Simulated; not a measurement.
# Tm2Pd6, r2SCAN: a self-consistent calculation at fixed positions

Program: an electronic-structure code (development build), plane waves with its own PAW datasets. The cell matches entry 1522421 of the Crystallography Open Database, at 0.970 times its volume per atom.

## Input

Lengths are in Å, energies in eV and positions fractional. Keys for the starting density, mixing and convergence are left out.

```yaml
crystal:
  lattice:
    - [4.01418812, 0.0, 0.0]
    - [0.0, 8.02837624, 0.0]
    - [0.0, 0.0, 4.01418812]
  atoms:
    - { symbol: Tm, position: [0.0, 0.0, 0.0], spin: 2.0 }
    - { symbol: Tm, position: [0.0, 0.5, 0.0], spin: 2.0 }
    - { symbol: Pd, position: [0.0, 0.25, 0.5], spin: 1.0 }
    - { symbol: Pd, position: [0.0, 0.75, 0.5], spin: 1.0 }
    - { symbol: Pd, position: [0.5, 0.0, 0.5], spin: 1.0 }
    - { symbol: Pd, position: [0.5, 0.5, 0.5], spin: 1.0 }
    - { symbol: Pd, position: [0.5, 0.25, 0.0], spin: 1.0 }
    - { symbol: Pd, position: [0.5, 0.75, 0.0], spin: 1.0 }
kpoints:
  mp_grid: { grid: [5, 3, 5], shift: [0.0, 0.0, 0.0] }
magnetization:
  spin_polarized: true
scf:
  occupations: { method: fermi_dirac }
hamiltonian:
  pseudopotentials: { kind: paw }
  xc: r2scan
basis:
  ecutwfc: 500
```

## Result

- Free energy: -67766.8381 eV per cell, -8470.8548 eV per atom (its zero depends on the PAW datasets)
- Energy extrapolated to zero smearing: -67766.7294 eV per cell
- Valence electrons: 154
- k-points at the start of the run: 38 (the crystal's symmetry wasn't imposed)
- Spin: collinear
- Total spin moment of the cell: about 3.9 μB

Electrons near each atom are the smooth valence density's integral over a sphere (radii in Å: Tm 1.40, Pd 1.40). The spheres may overlap, only waves up to 11 Å⁻¹ are summed, and the values aren't ionic charges. The spin moments are the program's own, from other spheres that don't overlap.

| Atom | Electrons | Spin moment, μB |
|---|---|---|
| Tm 1 | 20.96 | 1.84 |
| Tm 2 | 20.96 | 1.84 |
| Pd 3 | 17.45 | 0.03 |
| Pd 4 | 17.45 | 0.03 |
| Pd 5 | 17.45 | 0.02 |
| Pd 6 | 17.45 | 0.02 |
| Pd 7 | 17.45 | 0.03 |
| Pd 8 | 17.45 | 0.03 |

Long-wave Fourier components of the smooth valence density, as its integral over the cell times exp(-iG·r), in electrons:

| h k l | d, Å | Re | Im |
|---|---|---|---|
| 0 0 1 | 4.014 | 8.04 | 0.00 |
| 0 2 0 | 4.014 | 8.02 | 0.00 |
| 1 0 0 | 4.014 | 8.04 | 0.00 |
| 0 2 1 | 2.838 | 7.90 | 0.00 |
| 0 2 -1 | 2.838 | 7.90 | 0.00 |
| 1 0 1 | 2.838 | 7.92 | 0.00 |
| 1 0 -1 | 2.838 | 7.92 | 0.00 |
| 1 2 0 | 2.838 | 7.90 | 0.00 |
| 1 -2 0 | 2.838 | 7.90 | 0.00 |
| 1 2 1 | 2.318 | 80.4 | 0.00 |
| 1 2 -1 | 2.318 | 80.4 | 0.00 |
| 1 -2 1 | 2.318 | 80.4 | 0.00 |
| 1 -2 -1 | 2.318 | 80.4 | 0.00 |
| 0 0 2 | 2.007 | 67.7 | 0.00 |

This state isn't known to be the ground state. An open f shell has many self-consistent states, and a run often ends in a higher one.
